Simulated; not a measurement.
# Ba2NiMoH6, r2SCAN: a self-consistent calculation at fixed positions

Program: an electronic-structure code (development build), plane waves with its own PAW datasets. The cell is a known structure type with other elements put in, then strained and with its atoms displaced. It was generated, and needn't be a real material.

## Input

Lengths are in Å, energies in eV and positions fractional. Keys for the starting density, mixing and convergence are left out.

```yaml
crystal:
  lattice:
    - [-0.108102, 4.035907, 3.992017]
    - [3.974683, 0.008682, 3.875232]
    - [3.99355, 3.93799, -0.010185]
  atoms:
    - { symbol: Ba, position: [0.249675, 0.238426, 0.245508] }
    - { symbol: Ba, position: [0.715473, 0.751613, 0.752096] }
    - { symbol: Ni, position: [0.010371, 0.996295, 0.986632] }
    - { symbol: Mo, position: [0.488616, 0.482892, 0.512995] }
    - { symbol: H, position: [0.733612, 0.270815, 0.246074] }
    - { symbol: H, position: [0.268908, 0.738453, 0.24825] }
    - { symbol: H, position: [0.263036, 0.746777, 0.74649] }
    - { symbol: H, position: [0.736336, 0.254409, 0.731377] }
    - { symbol: H, position: [0.274527, 0.254309, 0.743937] }
    - { symbol: H, position: [0.738339, 0.727821, 0.247374] }
kpoints:
  mp_grid: { grid: [4, 4, 4], shift: [0.0, 0.0, 0.5] }
magnetization:
  spin_polarized: false
scf:
  occupations: { method: fermi_dirac }
  lower_state_search: "off"
hamiltonian:
  pseudopotentials: { kind: paw }
  xc: r2scan
basis:
  ecutwfc: 500
```

## Result

- Free energy: -22838.3512 eV per cell, -2283.8351 eV per atom (its zero depends on the PAW datasets)
- Energy extrapolated to zero smearing: -22838.1778 eV per cell
- Valence electrons: 58
- k-points at the start of the run: 32
- Spin: not polarised

Electrons near each atom are the smooth valence density's integral over a sphere (radii in Å: Ba 1.40, Ni 1.38, Mo 1.40, H 0.66). The spheres may overlap, only waves up to 11 Å⁻¹ are summed, and the values aren't ionic charges.

| Atom | Electrons |
|---|---|
| Ba 1 | 7.42 |
| Ba 2 | 7.42 |
| Ni 3 | 17.23 |
| Mo 4 | 12.78 |
| H 5 | 0.66 |
| H 6 | 0.66 |
| H 7 | 0.66 |
| H 8 | 0.67 |
| H 9 | 0.71 |
| H 10 | 0.65 |

Long-wave Fourier components of the smooth valence density, as its integral over the cell times exp(-iG·r), in electrons:

| h k l | d, Å | Re | Im |
|---|---|---|---|
| 1 0 0 | 4.727 | 3.15 | -1.94 |
| 0 0 1 | 4.574 | 5.22 | 2.19 |
| 1 1 1 | 4.561 | 5.19 | -0.32 |
| 0 1 0 | 4.545 | 5.29 | -0.76 |
| 0 1 1 | 4.036 | 16.3 | 1.86 |
| 1 0 1 | 3.981 | 16.5 | -1.09 |
| 1 1 0 | 3.936 | 16.3 | -0.43 |
| 1 -1 0 | 2.865 | 25.4 | -1.18 |
| 1 0 -1 | 2.863 | 25.2 | -0.24 |
| 2 1 1 | 2.837 | 25.0 | 2.35 |
| 1 1 2 | 2.804 | 24.8 | 2.61 |
| 1 2 1 | 2.775 | 24.4 | 3.47 |
| 0 1 -1 | 2.763 | 24.4 | 0.59 |
| 1 -1 -1 | 2.468 | 6.77 | -2.33 |

This state isn't known to be the ground state.
